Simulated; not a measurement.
# Sn, PBE: a self-consistent calculation at fixed positions

Program: an electronic-structure code (development build), plane waves with its own PAW datasets. The cell is a known structure type with other elements put in, then strained and with its atoms displaced. It was generated, and needn't be a real material.

## Input

Lengths are in Å, energies in eV and positions fractional. Keys for the starting density, mixing and convergence are left out.

```yaml
crystal:
  lattice:
    - [-0.066709, 2.469041, 2.442476]
    - [2.403106, -0.001634, 2.377401]
    - [2.407151, 2.408011, -0.00568]
  atoms:
    - { symbol: Sn, position: [0.033694, 0.997243, 0.991146] }
kpoints:
  mp_grid: { grid: [6, 6, 6], shift: [0.0, 0.0, 0.5] }
magnetization:
  spin_polarized: false
scf:
  occupations: { method: fermi_dirac }
  lower_state_search: "off"
hamiltonian:
  pseudopotentials: { kind: paw }
  xc: pbe
basis:
  ecutwfc: 420
```

## Result

- Free energy: -6024.1569 eV per cell, -6024.1569 eV per atom (its zero depends on the PAW datasets)
- Energy extrapolated to zero smearing: -6024.1456 eV per cell
- Valence electrons: 14
- k-points at the start of the run: 108
- Spin: not polarised

Electrons near each atom are the smooth valence density's integral over a sphere (radii in Å: Sn 1.40). The spheres may overlap, only waves up to 11 Å⁻¹ are summed, and the values aren't ionic charges.

| Atom | Electrons |
|---|---|
| Sn 1 | 12.08 |

Long-wave Fourier components of the smooth valence density, as its integral over the cell times exp(-iG·r), in electrons:

| h k l | d, Å | Re | Im |
|---|---|---|---|
| 1 0 0 | 2.880 | 7.64 | -1.64 |
| 0 0 1 | 2.786 | 7.56 | 0.42 |
| 0 1 0 | 2.779 | 7.56 | 0.13 |
| 1 1 1 | 2.777 | 7.48 | -1.05 |
| 1 0 1 | 2.438 | 6.54 | -1.03 |
| 0 1 1 | 2.437 | 6.60 | 0.48 |
| 1 1 0 | 2.412 | 6.41 | -1.26 |
| 1 -1 0 | 1.746 | 4.19 | -0.98 |
| 1 0 -1 | 1.739 | 4.13 | -1.13 |
| 2 1 1 | 1.735 | 4.01 | -1.46 |
| 1 1 2 | 1.702 | 4.12 | -0.34 |
| 0 1 -1 | 1.694 | 4.10 | -0.16 |
| 1 2 1 | 1.690 | 4.05 | -0.49 |
| 1 -1 -1 | 1.494 | 3.12 | -0.91 |

This state isn't known to be the ground state.
